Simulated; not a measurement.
# Cl6Ti2In2, a composed functional: a self-consistent calculation at fixed positions

Program: an electronic-structure code (development build), plane waves with its own PAW datasets. The cell is a slab in vacuum. It was generated, and needn't be a real material.

## Input

Lengths are in Å, energies in eV and positions fractional. Keys for the starting density, mixing and convergence are left out.

```yaml
crystal:
  lattice:
    - [7.417125, 0.0, 0.0]
    - [-0.012049, 6.885681, 0.0]
    - [0.0, 0.0, 21.2575353]
  atoms:
    - { symbol: Cl, position: [0.245332, 0.240884, 0.60014179] }
    - { symbol: Cl, position: [0.507948, 0.183191, 0.44843999] }
    - { symbol: Cl, position: [0.460894, 0.752894, 0.52548303] }
    - { symbol: Cl, position: [0.052417, 0.521216, 0.54291004] }
    - { symbol: Cl, position: [0.17636, 0.093195, 0.47200564] }
    - { symbol: Cl, position: [0.314927, 0.572618, 0.4015582] }
    - { symbol: Ti, position: [0.435312, 0.911287, 0.39985821] }
    - { symbol: Ti, position: [0.362163, 0.400148, 0.50956695] }
    - { symbol: In, position: [0.842267, 0.907738, 0.50539772] }
    - { symbol: In, position: [0.89798, 0.413629, 0.41121164] }
kpoints:
  mp_grid: { grid: [3, 3, 1], shift: [0.0, 0.0, 0.0] }
magnetization:
  spin_polarized: false
scf:
  occupations: { method: cold, width: 0.0205 }
  lower_state_search: "off"
hamiltonian:
  pseudopotentials: { kind: paw }
  xc: { exchange: r2scan, correlation: pbesol }
efield:
  axis: 3
  dipole_correction: true
basis:
  ecutwfc: 500
```

## Result

- Free energy: -22782.6514 eV per cell, -2278.2651 eV per atom (its zero depends on the PAW datasets)
- Energy extrapolated to zero smearing: -22782.6514 eV per cell
- Valence electrons: 92
- k-points at the start of the run: 5
- Spin: not polarised

Electrons near each atom are the smooth valence density's integral over a sphere (radii in Å: Cl 1.28, Ti 1.40, In 1.40). The spheres may overlap, only waves up to 11 Å⁻¹ are summed, and the values aren't ionic charges.

| Atom | Electrons |
|---|---|
| Cl 1 | 6.23 |
| Cl 2 | 6.48 |
| Cl 3 | 6.23 |
| Cl 4 | 6.21 |
| Cl 5 | 6.28 |
| Cl 6 | 6.28 |
| Ti 7 | 10.71 |
| Ti 8 | 10.74 |
| In 9 | 11.21 |
| In 10 | 11.16 |

Long-wave Fourier components of the smooth valence density, as its integral over the cell times exp(-iG·r), in electrons:

| h k l | d, Å | Re | Im |
|---|---|---|---|
| 0 0 1 | 21.258 | -83.1 | -12.8 |
| 0 0 2 | 10.629 | 60.1 | 20.2 |
| 1 0 0 | 7.417 | -7.03 | -16.9 |
| 0 0 3 | 7.086 | -32.3 | -19.5 |
| 1 0 1 | 7.003 | 7.60 | 18.7 |
| 1 0 -1 | 7.003 | 4.26 | 10.2 |
| 0 1 0 | 6.886 | -3.35 | -5.78 |
| 0 1 1 | 6.551 | 4.37 | 4.75 |
| 0 1 -1 | 6.551 | 0.65 | 4.99 |
| 1 0 2 | 6.082 | -6.01 | -15.2 |
| 1 0 -2 | 6.082 | -0.38 | -1.59 |
| 0 1 2 | 5.779 | -2.08 | -1.62 |
| 0 1 -2 | 5.779 | 1.41 | -3.45 |
| 0 0 4 | 5.314 | 9.38 | 11.4 |

This state isn't known to be the ground state.
